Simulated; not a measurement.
# K4Mo2, r2SCAN: a self-consistent calculation at fixed positions

Program: an electronic-structure code (development build), plane waves with its own PAW datasets. The cell is a known structure type with other elements put in, then strained and with its atoms displaced. It was generated, and needn't be a real material.

## Input

Lengths are in Å, energies in eV and positions fractional. Keys for the starting density, mixing and convergence are left out.

```yaml
crystal:
  lattice:
    - [3.362582, 5.837208, 0.083611]
    - [3.179223, -5.731239, -0.034046]
    - [-0.052269, -0.071707, -7.164901]
  atoms:
    - { symbol: K, position: [0.740536, 0.321024, 0.733835] }
    - { symbol: K, position: [0.295789, 0.610985, 0.302701] }
    - { symbol: Mo, position: [0.283745, 0.574844, 0.772976] }
    - { symbol: Mo, position: [0.700842, 0.38982, 0.312123] }
    - { symbol: K, position: [0.951011, 0.916347, 0.963743] }
    - { symbol: K, position: [0.02374, 0.039648, 0.534105] }
kpoints:
  mp_grid: { grid: [3, 3, 3], shift: [0.0, 0.0, 0.0] }
magnetization:
  spin_polarized: false
scf:
  occupations: { method: fermi_dirac, width: 0.0485 }
  lower_state_search: "off"
hamiltonian:
  pseudopotentials: { kind: paw }
  xc: r2scan
basis:
  ecutwfc: 500
```

## Result

- Free energy: -16090.2749 eV per cell, -2681.7125 eV per atom (its zero depends on the PAW datasets)
- Energy extrapolated to zero smearing: -16090.2377 eV per cell
- Valence electrons: 64
- k-points at the start of the run: 14
- Spin: not polarised

Electrons near each atom are the smooth valence density's integral over a sphere (radii in Å: K 1.40, Mo 1.40). The spheres may overlap, only waves up to 11 Å⁻¹ are summed, and the values aren't ionic charges.

| Atom | Electrons |
|---|---|
| K 1 | 7.87 |
| K 2 | 7.84 |
| Mo 3 | 12.22 |
| Mo 4 | 12.19 |
| K 5 | 7.82 |
| K 6 | 7.84 |

Long-wave Fourier components of the smooth valence density, as its integral over the cell times exp(-iG·r), in electrons:

| h k l | d, Å | Re | Im |
|---|---|---|---|
| 0 0 1 | 7.163 | -6.37 | 4.65 |
| 1 -1 0 | 5.781 | -2.40 | 2.80 |
| 1 0 0 | 5.771 | 5.62 | 1.09 |
| 0 1 0 | 5.616 | -15.0 | -2.22 |
| 1 0 -1 | 4.544 | -5.49 | -6.03 |
| 1 -1 -1 | 4.543 | 12.5 | 0.95 |
| 1 -1 1 | 4.456 | -7.59 | 2.11 |
| 1 0 1 | 4.445 | 7.94 | 3.91 |
| 0 1 -1 | 4.425 | 4.28 | 4.39 |
| 0 1 1 | 4.414 | 1.68 | 9.97 |
| 0 0 2 | 3.582 | -14.6 | 11.4 |
| 2 -1 0 | 3.368 | 36.4 | -3.96 |
| 1 -2 0 | 3.275 | 31.0 | -9.72 |
| 1 1 0 | 3.269 | 30.2 | 4.86 |

This state isn't known to be the ground state.
